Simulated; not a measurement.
# BiCCs2Cl6, a composed functional: a self-consistent calculation at fixed positions

Program: an electronic-structure code (development build), plane waves with its own PAW datasets. The cell is a known structure type with other elements put in, then strained and with its atoms displaced. It was generated, and needn't be a real material.

## Input

Lengths are in Å, energies in eV and positions fractional. Keys for the starting density, mixing and convergence are left out.

```yaml
crystal:
  lattice:
    - [0.019225, 5.388636, 5.378432]
    - [5.312366, 0.05212, 5.345537]
    - [5.33316, 5.376535, 0.031326]
  atoms:
    - { symbol: Bi, position: [0.010138, 0.017184, 0.987987] }
    - { symbol: C, position: [0.491425, 0.508261, 0.499599] }
    - { symbol: Cs, position: [0.759197, 0.752031, 0.743802] }
    - { symbol: Cs, position: [0.249904, 0.257117, 0.250504] }
    - { symbol: Cl, position: [0.744767, 0.770926, 0.247278] }
    - { symbol: Cl, position: [0.248185, 0.240646, 0.751249] }
    - { symbol: Cl, position: [0.264692, 0.765201, 0.741385] }
    - { symbol: Cl, position: [0.756674, 0.250569, 0.234708] }
    - { symbol: Cl, position: [0.766043, 0.244825, 0.74454] }
    - { symbol: Cl, position: [0.245034, 0.741193, 0.259419] }
kpoints:
  mp_grid: { grid: [3, 3, 3], shift: [0.5, 0.5, 0.5] }
magnetization:
  spin_polarized: false
scf:
  occupations: { method: gaussian, width: 0.1475 }
  lower_state_search: "off"
hamiltonian:
  pseudopotentials: { kind: paw }
  xc: { exchange: { rpw86: 0.77, slater: 0.23 }, correlation: pbe }
basis:
  ecutwfc: 420
```

## Result

- Free energy: -30420.2140 eV per cell, -3042.0214 eV per atom (its zero depends on the PAW datasets)
- Energy extrapolated to zero smearing: -30420.1698 eV per cell
- Valence electrons: 79
- k-points at the start of the run: 14
- Spin: not polarised

Electrons near each atom are the smooth valence density's integral over a sphere (radii in Å: Bi 1.40, C 1.06, Cs 1.40, Cl 1.28). The spheres may overlap, only waves up to 11 Å⁻¹ are summed, and the values aren't ionic charges.

| Atom | Electrons |
|---|---|
| Bi 1 | 12.73 |
| C 2 | 2.85 |
| Cs 3 | 6.65 |
| Cs 4 | 6.65 |
| Cl 5 | 6.14 |
| Cl 6 | 6.21 |
| Cl 7 | 6.15 |
| Cl 8 | 6.18 |
| Cl 9 | 6.16 |
| Cl 10 | 6.14 |

Long-wave Fourier components of the smooth valence density, as its integral over the cell times exp(-iG·r), in electrons:

| h k l | d, Å | Re | Im |
|---|---|---|---|
| 1 1 1 | 6.204 | 11.4 | -1.18 |
| 1 0 0 | 6.174 | 9.69 | -0.93 |
| 0 0 1 | 6.156 | 8.48 | 0.89 |
| 0 1 0 | 6.124 | 10.2 | -1.15 |
| 1 0 1 | 5.356 | 14.1 | 1.38 |
| 1 1 0 | 5.346 | 13.8 | -2.34 |
| 0 1 1 | 5.313 | 14.1 | -0.69 |
| 2 1 1 | 3.807 | 11.5 | -2.73 |
| 1 1 2 | 3.786 | 11.7 | -0.58 |
| 1 0 -1 | 3.769 | 11.4 | -0.66 |
| 1 2 1 | 3.768 | 11.6 | -1.03 |
| 0 1 -1 | 3.761 | 11.4 | -3.54 |
| 1 -1 0 | 3.758 | 11.5 | 2.09 |
| 2 1 2 | 3.244 | 7.19 | -0.87 |

This state isn't known to be the ground state.
